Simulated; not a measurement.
# Sb2Te4Ni4, r2SCAN: a self-consistent calculation at fixed positions

Program: an electronic-structure code (development build), plane waves with its own PAW datasets. The cell matches entry 1533053 of the Crystallography Open Database, at 1.030 times its volume per atom.

## Input

Lengths are in Å, energies in eV and positions fractional. Keys for the starting density, mixing and convergence are left out.

```yaml
crystal:
  lattice:
    - [3.941014, 0.0, 0.0]
    - [-1.970507, 3.413021, 0.0]
    - [0.0, 0.0, 15.786272]
  atoms:
    - { symbol: Sb, position: [0.3333, 0.6667, 0.25] }
    - { symbol: Sb, position: [0.6666, 0.3333, 0.75] }
    - { symbol: Te, position: [0.3333, 0.6667, 0.58729] }
    - { symbol: Te, position: [0.6666, 0.3333, 0.08729] }
    - { symbol: Te, position: [0.3333, 0.6667, 0.91271] }
    - { symbol: Te, position: [0.6667, 0.3334, 0.41271] }
    - { symbol: Ni, position: [0.0, 0.0, 0.1658] }
    - { symbol: Ni, position: [0.0, 0.0, 0.6658] }
    - { symbol: Ni, position: [0.0, 0.0, 0.3342] }
    - { symbol: Ni, position: [0.0, 0.0, 0.8342] }
kpoints:
  mp_grid: { grid: [5, 5, 2], shift: [0.0, 0.0, 0.5] }
magnetization:
  spin_polarized: false
scf:
  occupations: { method: fermi_dirac }
  lower_state_search: "off"
hamiltonian:
  pseudopotentials: { kind: paw }
  xc: r2scan
basis:
  ecutwfc: 500
```

## Result

- Free energy: -64361.3407 eV per cell, -6436.1341 eV per atom (its zero depends on the PAW datasets)
- Energy extrapolated to zero smearing: -64361.2347 eV per cell
- Valence electrons: 166
- k-points at the start of the run: 25
- Spin: not polarised

Electrons near each atom are the smooth valence density's integral over a sphere (radii in Å: Sb 1.40, Te 1.40, Ni 1.38). The spheres may overlap, only waves up to 11 Å⁻¹ are summed, and the values aren't ionic charges.

| Atom | Electrons |
|---|---|
| Sb 1 | 13.17 |
| Sb 2 | 13.17 |
| Te 3 | 14.12 |
| Te 4 | 14.13 |
| Te 5 | 14.13 |
| Te 6 | 14.12 |
| Ni 7 | 17.82 |
| Ni 8 | 17.82 |
| Ni 9 | 17.82 |
| Ni 10 | 17.82 |

Long-wave Fourier components of the smooth valence density, as its integral over the cell times exp(-iG·r), in electrons:

| h k l | d, Å | Re | Im |
|---|---|---|---|
| 0 0 2 | 7.893 | -34.3 | 0.00 |
| 0 0 4 | 3.947 | -36.8 | 0.00 |
| 0 1 0 | 3.413 | 27.3 | 0.00 |
| 1 0 0 | 3.413 | 27.3 | -0.01 |
| 1 -1 0 | 3.413 | 27.3 | -0.01 |
| 0 1 1 | 3.336 | -1.82 | 0.00 |
| 0 1 -1 | 3.336 | 1.83 | -0.01 |
| 1 0 1 | 3.336 | 1.82 | -0.01 |
| 1 0 -1 | 3.336 | -1.83 | 0.00 |
| 1 -1 1 | 3.336 | -1.82 | 0.00 |
| 1 -1 -1 | 3.336 | 1.82 | 0.00 |
| 0 1 2 | 3.133 | -27.0 | 0.00 |
| 0 1 -2 | 3.133 | -27.0 | 0.01 |
| 1 0 2 | 3.133 | -27.0 | 0.01 |

This state isn't known to be the ground state.
